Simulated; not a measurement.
# Ni4Dy4Sn4, PBE: a self-consistent calculation at fixed positions

Program: an electronic-structure code (development build), plane waves with its own PAW datasets. The cell is strained, with displaced atoms. It was generated, and needn't be a real material.

## Input

Lengths are in Å, energies in eV and positions fractional. Keys for the starting density, mixing and convergence are left out.

```yaml
crystal:
  lattice:
    - [7.010089, 0.121967, 0.030558]
    - [0.076321, 4.469107, 0.103986]
    - [0.032871, 0.178755, 7.99212]
  atoms:
    - { symbol: Ni, position: [0.186383, 0.258981, 0.091724] }
    - { symbol: Ni, position: [0.305443, 0.759726, 0.578183] }
    - { symbol: Ni, position: [0.694752, 0.243882, 0.413259] }
    - { symbol: Ni, position: [0.798933, 0.758089, 0.91233] }
    - { symbol: Dy, position: [0.998552, 0.263934, 0.698678] }
    - { symbol: Dy, position: [0.507165, 0.753786, 0.197062] }
    - { symbol: Dy, position: [0.50362, 0.261125, 0.801976] }
    - { symbol: Dy, position: [0.986416, 0.76232, 0.288461] }
    - { symbol: Sn, position: [0.301967, 0.23373, 0.412897] }
    - { symbol: Sn, position: [0.194647, 0.757566, 0.913388] }
    - { symbol: Sn, position: [0.808671, 0.260829, 0.095114] }
    - { symbol: Sn, position: [0.700024, 0.753858, 0.58439] }
kpoints:
  mp_grid: { grid: [3, 4, 3], shift: [0.0, 0.5, 0.5] }
magnetization:
  spin_polarized: false
scf:
  occupations: { method: fermi_dirac }
  lower_state_search: "off"
hamiltonian:
  pseudopotentials: { kind: paw }
  xc: pbe
basis:
  ecutwfc: 420
```

## Result

- Free energy: -89869.9047 eV per cell, -7489.1587 eV per atom (its zero depends on the PAW datasets)
- Energy extrapolated to zero smearing: -89868.3156 eV per cell
- Valence electrons: 208
- k-points at the start of the run: 18
- Spin: not polarised

Electrons near each atom are the smooth valence density's integral over a sphere (radii in Å: Ni 1.38, Dy 1.40, Sn 1.40). The spheres may overlap, only waves up to 11 Å⁻¹ are summed, and the values aren't ionic charges.

| Atom | Electrons |
|---|---|
| Ni 1 | 17.58 |
| Ni 2 | 17.57 |
| Ni 3 | 17.61 |
| Ni 4 | 17.56 |
| Dy 5 | 17.92 |
| Dy 6 | 17.92 |
| Dy 7 | 17.91 |
| Dy 8 | 17.95 |
| Sn 9 | 12.44 |
| Sn 10 | 12.41 |
| Sn 11 | 12.50 |
| Sn 12 | 12.46 |

Long-wave Fourier components of the smooth valence density, as its integral over the cell times exp(-iG·r), in electrons:

| h k l | d, Å | Re | Im |
|---|---|---|---|
| 0 0 1 | 7.986 | 0.44 | -2.33 |
| 1 0 0 | 7.007 | 1.03 | 3.44 |
| 1 0 1 | 5.286 | 12.9 | -0.67 |
| 1 0 -1 | 5.248 | 11.1 | 1.69 |
| 0 1 0 | 4.464 | 1.74 | 0.12 |
| 0 0 2 | 3.993 | -2.52 | -1.99 |
| 0 1 1 | 3.974 | 1.72 | -1.24 |
| 1 1 0 | 3.824 | -2.11 | -1.98 |
| 0 1 -1 | 3.823 | -6.90 | 3.64 |
| 1 -1 0 | 3.708 | 1.03 | 0.95 |
| 1 1 1 | 3.508 | -16.8 | 2.20 |
| 2 0 0 | 3.503 | -17.7 | -0.80 |
| 1 0 2 | 3.480 | -19.7 | -6.70 |
| 1 0 -2 | 3.458 | 15.2 | 0.84 |

This state isn't known to be the ground state.
